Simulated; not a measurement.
# Zn2CoS2, PBE0: a self-consistent calculation at fixed positions

Program: an electronic-structure code (development build), plane waves with its own PAW datasets. The cell is a known structure type with other elements put in, then strained and with its atoms displaced. It was generated, and needn't be a real material.

## Input

Lengths are in Å, energies in eV and positions fractional. Keys for the starting density, mixing and convergence are left out.

```yaml
crystal:
  lattice:
    - [0.008115, 0.000655, 2.973276]
    - [3.887915, -2.942256, 1.496582]
    - [3.86839, 2.927156, -1.475402]
  atoms:
    - { symbol: Zn, position: [0.533659, 0.673582, 0.672642], spin: 0.0 }
    - { symbol: Zn, position: [0.49143, 0.31123, 0.316173], spin: 0.0 }
    - { symbol: Co, position: [8.9e-05, 0.999778, 0.98256], spin: 3.0 }
    - { symbol: S, position: [0.711304, 0.77835, 0.213033], spin: 0.0 }
    - { symbol: S, position: [0.30989, 0.193114, 0.786462], spin: 0.0 }
kpoints:
  mp_grid: { grid: [4, 2, 2], shift: [0, 0, 0] }
magnetization:
  spin_polarized: true
scf:
  occupations: { method: fermi_dirac }
hamiltonian:
  pseudopotentials: { kind: paw }
  xc: pbe0
basis:
  ecutwfc: 420
```

## Result

The hybrid ran on the mesh above. Its free energy and density were then corrected to a 7×4×4 mesh, by adding the change that a PBE run showed between the two meshes.

- Free energy: -13564.9579 eV per cell, -2712.9916 eV per atom (its zero depends on the PAW datasets)
- Valence electrons: 53
- k-points at the start of the run: 12
- Spin: collinear
- Total spin moment of the cell: about 0.1 μB

Electrons near each atom are the smooth valence density's integral over a sphere (radii in Å: Zn 1.40, Co 1.39, S 1.32). The spheres may overlap, only waves up to 11 Å⁻¹ are summed, and the values aren't ionic charges. The spin moments are the program's own, from other spheres that don't overlap.

| Atom | Electrons | Spin moment, μB |
|---|---|---|
| Zn 1 | 11.08 | 0.01 |
| Zn 2 | 11.08 | 0.01 |
| Co 3 | 18.89 | 0.08 |
| S 4 | 6.05 | 0.00 |
| S 5 | 6.44 | 0.00 |

Long-wave Fourier components of the smooth valence density, as its integral over the cell times exp(-iG·r), in electrons:

| h k l | d, Å | Re | Im |
|---|---|---|---|
| 0 1 0 | 4.689 | 8.70 | -0.18 |
| 0 0 1 | 4.672 | 7.95 | 1.33 |
| 0 1 1 | 3.878 | 9.38 | 1.24 |
| 0 1 -1 | 2.935 | 24.7 | -1.56 |
| 1 1 0 | 2.781 | 12.4 | -0.25 |
| 1 0 -1 | 2.771 | 16.4 | -2.05 |
| 1 0 0 | 2.653 | -4.74 | 1.30 |
| 1 1 -1 | 2.652 | -4.30 | -0.29 |
| 0 2 1 | 2.369 | 25.9 | 3.22 |
| 0 1 2 | 2.363 | 25.4 | 4.14 |
| 0 2 0 | 2.345 | -0.98 | -1.35 |
| 0 0 2 | 2.336 | -0.97 | 1.76 |
| 1 2 0 | 2.196 | 20.2 | 0.13 |
| 1 1 1 | 2.193 | 19.8 | 1.18 |

This state isn't known to be the ground state. A hybrid can settle in a wrong state on a partly filled d or f shell, so these values are doubtful.
